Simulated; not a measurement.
# S6Tl4Sn2, PBE: a self-consistent calculation at fixed positions

Program: an electronic-structure code (development build), plane waves with its own PAW datasets. The cell is a crystal's, with a point defect. It was generated, and needn't be a real material.

## Input

Lengths are in Å, energies in eV and positions fractional. Keys for the starting density, mixing and convergence are left out.

```yaml
crystal:
  lattice:
    - [-0.007476, 3.931098, -0.005759]
    - [11.831627, -1.988009, 0.016214]
    - [0.525476, 0.010047, -7.540191]
  atoms:
    - { symbol: S, position: [0.082492, 0.174502, 0.994781] }
    - { symbol: S, position: [0.903389, 0.822159, 0.014839] }
    - { symbol: Tl, position: [0.503695, 0.014417, 0.750238] }
    - { symbol: S, position: [0.506571, 0.993148, 0.246711] }
    - { symbol: Tl, position: [0.329061, 0.670971, 0.78216] }
    - { symbol: Tl, position: [0.662861, 0.327636, 0.212067] }
    - { symbol: Sn, position: [0.142389, 0.293288, 0.721382] }
    - { symbol: Sn, position: [0.847073, 0.700541, 0.281241] }
    - { symbol: S, position: [0.092901, 0.180519, 0.472998] }
    - { symbol: S, position: [0.922693, 0.824851, 0.528006] }
    - { symbol: Tl, position: [0.715375, 0.427026, 0.714063] }
    - { symbol: S, position: [0.28993, 0.571502, 0.295807] }
kpoints:
  mp_grid: { grid: [5, 2, 3], shift: [0.0, 0.0, 0.0] }
magnetization:
  spin_polarized: false
scf:
  occupations: { method: fermi_dirac, width: 0.022 }
  lower_state_search: "off"
hamiltonian:
  pseudopotentials: { kind: paw }
  xc: pbe
total_charge: 1
basis:
  ecutwfc: 420
```

## Result

- Free energy: -63241.0852 eV per cell, -5270.0904 eV per atom (its zero depends on the PAW datasets)
- Energy extrapolated to zero smearing: -63241.0791 eV per cell
- Valence electrons: 115
- k-points at the start of the run: 16
- Spin: not polarised

Electrons near each atom are the smooth valence density's integral over a sphere (radii in Å: S 1.32, Tl 1.40, Sn 1.40). The spheres may overlap, only waves up to 11 Å⁻¹ are summed, and the values aren't ionic charges.

| Atom | Electrons |
|---|---|
| S 1 | 5.10 |
| S 2 | 5.10 |
| Tl 3 | 11.08 |
| S 4 | 4.70 |
| Tl 5 | 11.08 |
| Tl 6 | 11.10 |
| Sn 7 | 12.57 |
| Sn 8 | 12.26 |
| S 9 | 5.12 |
| S 10 | 5.07 |
| Tl 11 | 11.42 |
| S 12 | 5.24 |

Long-wave Fourier components of the smooth valence density, as its integral over the cell times exp(-iG·r), in electrons:

| h k l | d, Å | Re | Im |
|---|---|---|---|
| 0 1 0 | 11.800 | -7.35 | -4.08 |
| 0 0 1 | 7.541 | -3.48 | 12.2 |
| 0 1 1 | 6.561 | 13.6 | 0.92 |
| 0 1 -1 | 6.166 | -7.88 | -0.75 |
| 0 2 0 | 5.900 | -18.5 | 2.40 |
| 0 2 1 | 4.809 | -6.09 | 7.68 |
| 0 2 -1 | 4.500 | 4.11 | -8.61 |
| 0 3 0 | 3.933 | 27.3 | -5.45 |
| 1 -1 0 | 3.880 | -0.16 | -4.77 |
| 1 0 0 | 3.875 | 0.53 | 5.03 |
| 0 0 2 | 3.770 | -41.6 | -2.71 |
| 0 1 2 | 3.665 | 3.57 | 4.01 |
| 0 3 1 | 3.590 | 5.02 | 3.73 |
| 0 1 -2 | 3.522 | 27.3 | 1.37 |

This state isn't known to be the ground state.
